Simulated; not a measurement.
# Y, a composed functional: a self-consistent calculation at fixed positions

Program: an electronic-structure code (development build), plane waves with its own PAW datasets. The system is an isolated atom, molecule or cluster in a periodic box.

## Input

Lengths are in Å, energies in eV and positions fractional. Keys for the starting density, mixing and convergence are left out.

```yaml
crystal:
  lattice:
    - [10.503593, 0.0, 0.0]
    - [0.0, 10.299019, 0.0]
    - [0.0, 0.0, 10.673259]
  atoms:
    - { symbol: "Y", position: [0.5, 0.5, 0.5], spin: 1.0 }
kpoints:
  mp_grid: { grid: [1, 1, 1], shift: [0, 0, 0] }
magnetization:
  spin_polarized: true
scf:
  occupations: { method: fermi_dirac, width: 0.0796 }
hamiltonian:
  pseudopotentials: { kind: paw }
  xc: { exchange: pbe, correlation: pbe, exx: { coeff: 0.441 } }
basis:
  ecutwfc: 420
```

## Result

- Free energy: -3848.6913 eV per cell, -3848.6913 eV per atom (its zero depends on the PAW datasets)
- Energy extrapolated to zero smearing: -3848.6913 eV per cell
- Valence electrons: 11
- k-points at the start of the run: 1
- Spin: collinear
- Total spin moment of the cell: about 1.0 μB

Electrons near each atom are the smooth valence density's integral over a sphere (radii in Å: Y 1.40). The spheres may overlap, only waves up to 11 Å⁻¹ are summed, and the values aren't ionic charges. The spin moments are the program's own, from other spheres that don't overlap.

| Atom | Electrons | Spin moment, μB |
|---|---|---|
| Y 1 | 8.71 | 1.00 |

Long-wave Fourier components of the smooth valence density, as its integral over the cell times exp(-iG·r), in electrons:

| h k l | d, Å | Re | Im |
|---|---|---|---|
| 0 0 1 | 10.673 | -10.1 | 0.00 |
| 1 0 0 | 10.504 | -10.0 | 0.00 |
| 0 1 0 | 10.299 | -10.0 | 0.00 |
| 1 0 1 | 7.486 | 9.26 | 0.00 |
| 1 0 -1 | 7.486 | 9.26 | 0.00 |
| 0 1 1 | 7.411 | 9.27 | 0.00 |
| 0 1 -1 | 7.411 | 9.27 | 0.00 |
| 1 1 0 | 7.354 | 9.24 | 0.00 |
| 1 -1 0 | 7.354 | 9.24 | 0.00 |
| 1 1 1 | 6.056 | -8.59 | 0.00 |
| 1 1 -1 | 6.056 | -8.59 | 0.00 |
| 1 -1 1 | 6.056 | -8.59 | 0.00 |
| 1 -1 -1 | 6.056 | -8.59 | 0.00 |
| 0 0 2 | 5.337 | 8.11 | 0.00 |

This state isn't known to be the ground state.
